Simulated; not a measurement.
# Ru3S2, r2SCAN: a self-consistent calculation at fixed positions

Program: an electronic-structure code (development build), plane waves with its own PAW datasets. The cell is a known structure type with other elements put in, at an estimated volume. It was generated, and needn't be a real material.

## Input

Lengths are in Å, energies in eV and positions fractional. Keys for the starting density, mixing and convergence are left out.

```yaml
crystal:
  lattice:
    - [4.288554, 0.0, 0.0]
    - [0.04049642, 4.28836512, 0.0]
    - [0.04049642, 0.04010751, 4.28817524]
  atoms:
    - { symbol: Ru, position: [0.5, 0.2449, 0.7551] }
    - { symbol: Ru, position: [0.7551, 0.5, 0.2449] }
    - { symbol: Ru, position: [0.2449, 0.7551, 0.5] }
    - { symbol: S, position: [0.2521, 0.2521, 0.2521] }
    - { symbol: S, position: [0.7479, 0.7479, 0.7479] }
kpoints:
  mp_grid: { grid: [4, 4, 4], shift: [0.0, 0.0, 0.0] }
magnetization:
  spin_polarized: false
scf:
  occupations: { method: fermi_dirac }
  lower_state_search: "off"
hamiltonian:
  pseudopotentials: { kind: paw }
  xc: r2scan
basis:
  ecutwfc: 500
```

## Result

- Free energy: -19483.1762 eV per cell, -3896.6352 eV per atom (its zero depends on the PAW datasets)
- Energy extrapolated to zero smearing: -19483.1059 eV per cell
- Valence electrons: 60
- k-points at the start of the run: 13
- Spin: not polarised

Electrons near each atom are the smooth valence density's integral over a sphere (radii in Å: Ru 1.40, S 1.32). The spheres may overlap, only waves up to 11 Å⁻¹ are summed, and the values aren't ionic charges.

| Atom | Electrons |
|---|---|
| Ru 1 | 15.43 |
| Ru 2 | 15.43 |
| Ru 3 | 15.43 |
| S 4 | 5.78 |
| S 5 | 5.78 |

Long-wave Fourier components of the smooth valence density, as its integral over the cell times exp(-iG·r), in electrons:

| h k l | d, Å | Re | Im |
|---|---|---|---|
| 0 0 1 | 4.288 | -11.6 | 0.00 |
| 0 1 0 | 4.288 | -11.6 | 0.00 |
| 1 0 0 | 4.288 | -11.6 | 0.00 |
| 1 0 1 | 3.046 | 4.00 | 0.00 |
| 1 1 0 | 3.046 | 4.00 | 0.00 |
| 0 1 1 | 3.046 | 4.00 | 0.00 |
| 0 1 -1 | 3.018 | -5.19 | -20.0 |
| 1 0 -1 | 3.018 | -5.19 | 20.0 |
| 1 -1 0 | 3.018 | -5.19 | -20.0 |
| 1 1 1 | 2.499 | -23.8 | 0.00 |
| 1 1 -1 | 2.468 | 7.72 | 0.00 |
| 1 -1 1 | 2.468 | 7.72 | 0.00 |
| 1 -1 -1 | 2.468 | 7.72 | 0.00 |
| 0 0 2 | 2.144 | -8.67 | 0.00 |

This state isn't known to be the ground state.
